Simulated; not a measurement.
# AuPr, a composed functional: a self-consistent calculation at fixed positions

Program: an electronic-structure code (development build), plane waves with its own PAW datasets. The cell is a known structure type with other elements put in, at an estimated volume. It was generated, and needn't be a real material.

## Input

Lengths are in Å, energies in eV and positions fractional. Keys for the starting density, mixing and convergence are left out.

```yaml
crystal:
  lattice:
    - [3.65652181, 0.0, 0.0]
    - [0.0, 3.65652181, 0.0]
    - [0.0, 0.0, 3.65652181]
  atoms:
    - { symbol: Au, position: [0.5, 0.5, 0.5], spin: 0.0 }
    - { symbol: Pr, position: [0.0, 0.0, 0.0], spin: 2.0 }
kpoints:
  mp_grid: { grid: [5, 5, 5], shift: [0, 0, 0] }
magnetization:
  spin_polarized: true
scf:
  occupations: { method: gaussian, width: 0.13 }
hamiltonian:
  pseudopotentials: { kind: paw }
  xc: { preset: r2scan0, exx: 0.24 }
basis:
  ecutwfc: 500
```

## Result

- Free energy: -20109.7639 eV per cell, -10054.8820 eV per atom (its zero depends on the PAW datasets)
- Energy extrapolated to zero smearing: -20109.7633 eV per cell
- Valence electrons: 32
- k-points at the start of the run: 10
- Spin: collinear
- Total spin moment of the cell: about 2.1 μB

Electrons near each atom are the smooth valence density's integral over a sphere (radii in Å: Au 1.40, Pr 1.40). The spheres may overlap, only waves up to 11 Å⁻¹ are summed, and the values aren't ionic charges. The spin moments are the program's own, from other spheres that don't overlap.

| Atom | Electrons | Spin moment, μB |
|---|---|---|
| Au 1 | 17.96 | -0.01 |
| Pr 2 | 10.34 | 2.03 |

Long-wave Fourier components of the smooth valence density, as its integral over the cell times exp(-iG·r), in electrons:

| h k l | d, Å | Re | Im |
|---|---|---|---|
| 0 0 1 | 3.656 | -6.66 | 0.00 |
| 0 1 0 | 3.656 | -6.66 | 0.00 |
| 1 0 0 | 3.656 | -6.66 | 0.00 |
| 0 1 1 | 2.586 | 14.4 | 0.00 |
| 0 1 -1 | 2.586 | 14.4 | 0.00 |
| 1 0 1 | 2.586 | 14.4 | 0.00 |
| 1 0 -1 | 2.586 | 14.4 | 0.00 |
| 1 1 0 | 2.586 | 14.4 | 0.00 |
| 1 -1 0 | 2.586 | 14.4 | 0.00 |
| 1 1 1 | 2.111 | -4.67 | 0.00 |
| 1 1 -1 | 2.111 | -4.68 | 0.00 |
| 1 -1 1 | 2.111 | -4.67 | 0.00 |
| 1 -1 -1 | 2.111 | -4.68 | 0.00 |
| 0 0 2 | 1.828 | 7.70 | 0.00 |

This state isn't known to be the ground state. A hybrid can settle in a wrong state on a partly filled d or f shell, so these values are doubtful.
